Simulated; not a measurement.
# Sr2B4Ir4, r2SCAN: a self-consistent calculation at fixed positions

Program: an electronic-structure code (development build), plane waves with its own PAW datasets. The cell is disordered. It was generated, and needn't be a real material.

## Input

Lengths are in Å, energies in eV and positions fractional. Keys for the starting density, mixing and convergence are left out.

```yaml
crystal:
  lattice:
    - [5.402117, -0.001331, -0.033033]
    - [-0.152833, 5.696013, -0.723197]
    - [0.127057, -0.837968, 5.450733]
  atoms:
    - { symbol: Sr, position: [0.71237, 0.245352, 0.691109] }
    - { symbol: Sr, position: [0.218746, 0.539929, 0.647083] }
    - { symbol: B, position: [0.951327, 0.848988, 0.512106] }
    - { symbol: B, position: [0.60436, 0.767738, 0.529173] }
    - { symbol: B, position: [0.453028, 0.94012, 0.855188] }
    - { symbol: B, position: [0.801848, 0.822854, 0.191351] }
    - { symbol: Ir, position: [0.540109, 0.317413, 0.214149] }
    - { symbol: Ir, position: [0.382139, 0.795887, 0.192555] }
    - { symbol: Ir, position: [0.048643, 0.009878, 0.962923] }
    - { symbol: Ir, position: [0.017457, 0.47845, 0.138127] }
kpoints:
  mp_grid: { grid: [4, 3, 4], shift: [0.5, 0.5, 0.0] }
magnetization:
  spin_polarized: false
scf:
  occupations: { method: gaussian, width: 0.0331 }
  lower_state_search: "off"
hamiltonian:
  pseudopotentials: { kind: paw }
  xc: r2scan
basis:
  ecutwfc: 500
```

## Result

- Free energy: -55526.1356 eV per cell, -5552.6136 eV per atom (its zero depends on the PAW datasets)
- Energy extrapolated to zero smearing: -55526.1339 eV per cell
- Valence electrons: 100
- k-points at the start of the run: 24
- Spin: not polarised

Electrons near each atom are the smooth valence density's integral over a sphere (radii in Å: Sr 1.40, B 1.15, Ir 1.40). The spheres may overlap, only waves up to 11 Å⁻¹ are summed, and the values aren't ionic charges.

| Atom | Electrons |
|---|---|
| Sr 1 | 8.30 |
| Sr 2 | 8.33 |
| B 3 | 2.64 |
| B 4 | 2.69 |
| B 5 | 2.68 |
| B 6 | 2.68 |
| Ir 7 | 15.78 |
| Ir 8 | 16.01 |
| Ir 9 | 15.96 |
| Ir 10 | 16.03 |

Long-wave Fourier components of the smooth valence density, as its integral over the cell times exp(-iG·r), in electrons:

| h k l | d, Å | Re | Im |
|---|---|---|---|
| 0 1 0 | 5.520 | -3.98 | -0.57 |
| 1 0 0 | 5.400 | 1.99 | -8.30 |
| 0 0 1 | 5.302 | 21.7 | -21.5 |
| 0 1 -1 | 4.491 | 3.97 | -12.2 |
| 1 -1 0 | 3.904 | -14.6 | -0.65 |
| 1 1 0 | 3.818 | 14.7 | 2.01 |
| 1 0 1 | 3.803 | 8.08 | 4.37 |
| 1 0 -1 | 3.764 | 15.5 | -17.2 |
| 1 -1 1 | 3.499 | -4.36 | 4.64 |
| 1 1 -1 | 3.409 | 7.32 | -14.5 |
| 0 1 1 | 3.386 | 9.99 | 8.26 |
| 1 -1 -1 | 2.878 | 5.94 | -11.1 |
| 1 1 1 | 2.860 | -0.10 | -4.68 |
| 0 2 -1 | 2.782 | -4.01 | -4.03 |

This state isn't known to be the ground state.
